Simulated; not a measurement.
# Ni3Y3In3, PBE: a self-consistent calculation at fixed positions

Program: an electronic-structure code (development build), plane waves with its own PAW datasets. The cell is a known structure type with other elements put in, at an estimated volume. It was generated, and needn't be a real material.

## Input

Lengths are in Å, energies in eV and positions fractional. Keys for the starting density, mixing and convergence are left out.

```yaml
crystal:
  lattice:
    - [7.544775, 0.0, 0.0]
    - [-3.772388, 6.533971, 0.0]
    - [0.0, 0.0, 3.77787]
  atoms:
    - { symbol: Ni, position: [0.3333, 0.6667, 0.0] }
    - { symbol: Ni, position: [0.6667, 0.3333, 0.0] }
    - { symbol: "Y", position: [0.585, 0.0, 0.5] }
    - { symbol: "Y", position: [0.415, 0.415, 0.5] }
    - { symbol: "Y", position: [0.0, 0.585, 0.5] }
    - { symbol: Ni, position: [0.0, 0.0, 0.5] }
    - { symbol: In, position: [0.245, 0.0, 0.0] }
    - { symbol: In, position: [0.755, 0.755, 0.0] }
    - { symbol: In, position: [0.0, 0.245, 0.0] }
kpoints:
  mp_grid: { grid: [3, 3, 5], shift: [0.0, 0.0, 0.5] }
magnetization:
  spin_polarized: false
scf:
  occupations: { method: gaussian, width: 0.0824 }
  lower_state_search: "off"
hamiltonian:
  pseudopotentials: { kind: paw }
  xc: pbe
basis:
  ecutwfc: 420
```

## Result

- Free energy: -45863.3795 eV per cell, -5095.9311 eV per atom (its zero depends on the PAW datasets)
- Energy extrapolated to zero smearing: -45863.3636 eV per cell
- Valence electrons: 126
- k-points at the start of the run: 12
- Spin: not polarised

Electrons near each atom are the smooth valence density's integral over a sphere (radii in Å: Ni 1.38, Y 1.40, In 1.40). The spheres may overlap, only waves up to 11 Å⁻¹ are summed, and the values aren't ionic charges.

| Atom | Electrons |
|---|---|
| Ni 1 | 17.52 |
| Ni 2 | 17.52 |
| Y 3 | 8.85 |
| Y 4 | 8.85 |
| Y 5 | 8.85 |
| Ni 6 | 17.74 |
| In 7 | 11.64 |
| In 8 | 11.64 |
| In 9 | 11.64 |

Long-wave Fourier components of the smooth valence density, as its integral over the cell times exp(-iG·r), in electrons:

| h k l | d, Å | Re | Im |
|---|---|---|---|
| 1 0 0 | 6.534 | 5.53 | 0.00 |
| 0 1 0 | 6.534 | 5.53 | 0.00 |
| 1 -1 0 | 6.534 | 5.51 | 0.00 |
| 0 0 1 | 3.778 | 22.3 | 0.00 |
| 1 1 0 | 3.772 | 28.4 | -4.99 |
| 2 -1 0 | 3.772 | 28.4 | 4.99 |
| 1 -2 0 | 3.772 | 28.4 | -4.99 |
| 0 1 1 | 3.271 | -15.7 | 0.00 |
| 0 1 -1 | 3.271 | -15.7 | 0.00 |
| 1 0 1 | 3.271 | -15.7 | 0.00 |
| 1 0 -1 | 3.271 | -15.7 | 0.00 |
| 1 -1 1 | 3.271 | -15.7 | 0.00 |
| 1 -1 -1 | 3.271 | -15.7 | 0.00 |
| 2 0 0 | 3.267 | 3.14 | 0.00 |

This state isn't known to be the ground state.
